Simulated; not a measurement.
# La2Fe2O6, BLYP: a self-consistent calculation at fixed positions

Program: an electronic-structure code (development build), plane waves with its own PAW datasets. The cell is strained, with displaced atoms. It was generated, and needn't be a real material.

## Input

Lengths are in Å, energies in eV and positions fractional. Keys for the starting density, mixing and convergence are left out.

```yaml
crystal:
  lattice:
    - [2.894214, 1.696884, 4.700988]
    - [-2.892551, 1.672466, 4.708661]
    - [-0.020315, -3.399041, 4.715402]
  atoms:
    - { symbol: La, position: [0.241737, 0.265916, 0.25054] }
    - { symbol: La, position: [0.756608, 0.741301, 0.761206] }
    - { symbol: Fe, position: [0.990852, 0.010479, 0.999475] }
    - { symbol: Fe, position: [0.505965, 0.490925, 0.496692] }
    - { symbol: O, position: [0.304587, 0.202896, 0.751309] }
    - { symbol: O, position: [0.742142, 0.305584, 0.1972] }
    - { symbol: O, position: [0.201175, 0.75076, 0.303878] }
    - { symbol: O, position: [0.694745, 0.806305, 0.250234] }
    - { symbol: O, position: [0.249226, 0.689329, 0.812775] }
    - { symbol: O, position: [0.799571, 0.264899, 0.697672] }
kpoints:
  mp_grid: { grid: [4, 4, 4], shift: [0.0, 0.5, 0.5] }
magnetization:
  spin_polarized: false
scf:
  occupations: { method: fermi_dirac }
  lower_state_search: "off"
hamiltonian:
  pseudopotentials: { kind: paw }
  xc: blyp
basis:
  ecutwfc: 420
```

## Result

- Free energy: -24937.8772 eV per cell, -2493.7877 eV per atom (its zero depends on the PAW datasets)
- Energy extrapolated to zero smearing: -24937.6708 eV per cell
- Valence electrons: 90
- k-points at the start of the run: 32
- Spin: not polarised

Electrons near each atom are the smooth valence density's integral over a sphere (radii in Å: La 1.40, Fe 1.40, O 0.95). The spheres may overlap, only waves up to 11 Å⁻¹ are summed, and the values aren't ionic charges.

| Atom | Electrons |
|---|---|
| La 1 | 8.03 |
| La 2 | 8.02 |
| Fe 3 | 15.68 |
| Fe 4 | 15.78 |
| O 5 | 5.59 |
| O 6 | 5.62 |
| O 7 | 5.59 |
| O 8 | 5.58 |
| O 9 | 5.59 |
| O 10 | 5.61 |

Long-wave Fourier components of the smooth valence density, as its integral over the cell times exp(-iG·r), in electrons:

| h k l | d, Å | Re | Im |
|---|---|---|---|
| 0 0 1 | 4.790 | 0.82 | -0.36 |
| 1 0 0 | 4.746 | 0.02 | 1.24 |
| 0 1 0 | 4.723 | -1.97 | -1.75 |
| 1 1 1 | 4.708 | 0.16 | -0.60 |
| 1 1 0 | 4.118 | 23.1 | 0.57 |
| 0 1 1 | 4.115 | 23.4 | 0.20 |
| 1 0 1 | 4.086 | 23.0 | 0.96 |
| 1 0 -1 | 2.935 | 20.3 | -0.26 |
| 0 1 -1 | 2.914 | 19.7 | 0.63 |
| 1 1 2 | 2.906 | 21.9 | 0.33 |
| 1 -1 0 | 2.893 | 19.7 | 0.24 |
| 2 1 1 | 2.888 | 21.8 | 1.33 |
| 1 2 1 | 2.887 | 21.5 | -0.93 |
| 1 1 -1 | 2.500 | -0.11 | 0.50 |

This state isn't known to be the ground state.
